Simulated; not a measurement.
# Cr2Fe4O8, a composed functional: a self-consistent calculation at fixed positions

Program: an electronic-structure code (development build), plane waves with its own PAW datasets. The cell is a known structure type with other elements put in, at an estimated volume. It was generated, and needn't be a real material.

## Input

Lengths are in Å, energies in eV and positions fractional. Keys for the starting density, mixing and convergence are left out.

```yaml
crystal:
  lattice:
    - [0.0, 4.21797457, 4.21797457]
    - [4.21797457, 0.0, 4.21797457]
    - [4.21797457, 4.21797457, 0.0]
  atoms:
    - { symbol: Cr, position: [0.125, 0.125, 0.125] }
    - { symbol: Cr, position: [0.875, 0.875, 0.875] }
    - { symbol: Fe, position: [0.5, 0.5, 0.5] }
    - { symbol: Fe, position: [0.0, 0.5, 0.5] }
    - { symbol: Fe, position: [0.5, 0.5, 0.0] }
    - { symbol: Fe, position: [0.5, 0.0, 0.5] }
    - { symbol: O, position: [0.2602, 0.2602, 0.2602] }
    - { symbol: O, position: [0.2806, 0.7398, 0.7398] }
    - { symbol: O, position: [0.2602, 0.2602, 0.7194] }
    - { symbol: O, position: [0.7398, 0.2806, 0.7398] }
    - { symbol: O, position: [0.7194, 0.2602, 0.2602] }
    - { symbol: O, position: [0.7398, 0.7398, 0.7398] }
    - { symbol: O, position: [0.2602, 0.7194, 0.2602] }
    - { symbol: O, position: [0.7398, 0.7398, 0.2806] }
kpoints:
  mp_grid: { grid: [4, 4, 4], shift: [0.0, 0.0, 0.0] }
magnetization:
  spin_polarized: false
scf:
  occupations: { method: methfessel_paxton, width: 0.0701 }
  lower_state_search: "off"
hamiltonian:
  pseudopotentials: { kind: paw }
  xc: { exchange: { b88: 0.27, rpbe: 0.73 }, correlation: pbe }
basis:
  ecutwfc: 420
```

## Result

- Free energy: -29255.6215 eV per cell, -2089.6873 eV per atom (its zero depends on the PAW datasets)
- Energy extrapolated to zero smearing: -29255.6205 eV per cell
- Valence electrons: 140
- k-points at the start of the run: 8
- Spin: not polarised

Electrons near each atom are the smooth valence density's integral over a sphere (radii in Å: Cr 1.40, Fe 1.40, O 0.95). The spheres may overlap, only waves up to 11 Å⁻¹ are summed, and the values aren't ionic charges.

| Atom | Electrons |
|---|---|
| Cr 1 | 13.57 |
| Cr 2 | 13.57 |
| Fe 3 | 16.09 |
| Fe 4 | 16.09 |
| Fe 5 | 16.09 |
| Fe 6 | 16.09 |
| O 7 | 5.66 |
| O 8 | 5.66 |
| O 9 | 5.66 |
| O 10 | 5.66 |
| O 11 | 5.66 |
| O 12 | 5.66 |
| O 13 | 5.66 |
| O 14 | 5.66 |

Long-wave Fourier components of the smooth valence density, as its integral over the cell times exp(-iG·r), in electrons:

| h k l | d, Å | Re | Im |
|---|---|---|---|
| 0 0 1 | 4.870 | -15.3 | 0.00 |
| 0 1 0 | 4.870 | -15.3 | 0.00 |
| 1 0 0 | 4.870 | -15.3 | 0.00 |
| 1 1 1 | 4.870 | 15.3 | 0.00 |
| 0 1 -1 | 2.983 | 19.1 | 0.00 |
| 1 0 -1 | 2.983 | 19.1 | 0.00 |
| 1 1 2 | 2.983 | -19.1 | 0.00 |
| 1 2 1 | 2.983 | -19.1 | 0.00 |
| 1 -1 0 | 2.983 | 19.1 | 0.00 |
| 2 1 1 | 2.983 | -19.1 | 0.00 |
| 0 1 2 | 2.543 | -31.4 | 0.00 |
| 0 2 1 | 2.543 | -31.4 | 0.00 |
| 1 0 2 | 2.543 | -31.4 | 0.00 |
| 1 1 -1 | 2.543 | 31.4 | 0.00 |

This state isn't known to be the ground state.
